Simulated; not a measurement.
# Ba4Ti2O6, r2SCAN: a self-consistent calculation at fixed positions

Program: an electronic-structure code (development build), plane waves with its own PAW datasets. The cell is a known structure type with other elements put in, at an estimated volume. It was generated, and needn't be a real material.

## Input

Lengths are in Å, energies in eV and positions fractional. Keys for the starting density, mixing and convergence are left out.

```yaml
crystal:
  lattice:
    - [6.64833667, 2.03413681, 1.91258774]
    - [0.0, -4.06827362, 0.0]
    - [-6.64833667, -2.03413681, 5.73776124]
  atoms:
    - { symbol: Ba, position: [0.03085, 0.3539, 0.32305] }
    - { symbol: Ba, position: [0.53085, 0.3539, 0.82305] }
    - { symbol: Ba, position: [0.46915, 0.6461, 0.17695] }
    - { symbol: Ba, position: [0.96915, 0.6461, 0.67695] }
    - { symbol: Ti, position: [0.0, 0.0, 0.0] }
    - { symbol: Ti, position: [0.5, 0.0, 0.5] }
    - { symbol: O, position: [0.0, 0.5, 0.0] }
    - { symbol: O, position: [0.5, 0.5, 0.5] }
    - { symbol: O, position: [0.22785, 0.1519, 0.92405] }
    - { symbol: O, position: [0.72785, 0.1519, 0.42405] }
    - { symbol: O, position: [0.27215, 0.8481, 0.57595] }
    - { symbol: O, position: [0.77215, 0.8481, 0.07595] }
kpoints:
  mp_grid: { grid: [3, 5, 3], shift: [0.5, 0.5, 0.0] }
magnetization:
  spin_polarized: true
scf:
  occupations: { method: fermi_dirac, width: 0.0217 }
hamiltonian:
  pseudopotentials: { kind: paw }
  xc: r2scan
basis:
  ecutwfc: 500
```

## Result

- Free energy: -32296.4378 eV per cell, -2691.3698 eV per atom (its zero depends on the PAW datasets)
- Energy extrapolated to zero smearing: -32296.4358 eV per cell
- Valence electrons: 100
- k-points at the start of the run: 23 (the crystal's symmetry wasn't imposed)
- Spin: collinear
- Total spin moment of the cell: about -0.3 μB

Electrons near each atom are the smooth valence density's integral over a sphere (radii in Å: Ba 1.40, Ti 1.40, O 0.95). The spheres may overlap, only waves up to 11 Å⁻¹ are summed, and the values aren't ionic charges. The spin moments are the program's own, from other spheres that don't overlap.

| Atom | Electrons | Spin moment, μB |
|---|---|---|
| Ba 1 | 7.45 | -0.01 |
| Ba 2 | 7.45 | -0.01 |
| Ba 3 | 7.45 | -0.01 |
| Ba 4 | 7.45 | -0.01 |
| Ti 5 | 11.25 | 0.27 |
| Ti 6 | 11.25 | -0.32 |
| O 7 | 5.74 | -0.02 |
| O 8 | 5.74 | 0.03 |
| O 9 | 5.68 | -0.01 |
| O 10 | 5.68 | 0.01 |
| O 11 | 5.68 | 0.01 |
| O 12 | 5.68 | -0.01 |

Long-wave Fourier components of the smooth valence density, as its integral over the cell times exp(-iG·r), in electrons:

| h k l | d, Å | Re | Im |
|---|---|---|---|
| 1 0 -1 | 6.648 | 17.0 | 0.00 |
| 0 1 0 | 3.890 | 6.66 | 0.00 |
| 1 -1 -1 | 3.890 | 6.66 | 0.00 |
| 1 0 1 | 3.676 | 26.7 | 0.00 |
| 0 0 2 | 3.676 | 26.7 | 0.00 |
| 2 0 -2 | 3.324 | -4.06 | 0.00 |
| 1 1 -1 | 2.997 | 0.60 | 0.00 |
| 2 -1 -2 | 2.997 | 0.60 | 0.00 |
| 2 0 0 | 2.896 | 17.4 | 0.00 |
| 1 0 -3 | 2.896 | 17.4 | 0.00 |
| 0 1 2 | 2.787 | 34.1 | 0.00 |
| 1 -1 1 | 2.787 | 34.1 | 0.00 |
| 1 1 1 | 2.570 | -3.77 | 0.00 |
| 2 -1 0 | 2.570 | -3.77 | 0.00 |

This state isn't known to be the ground state.
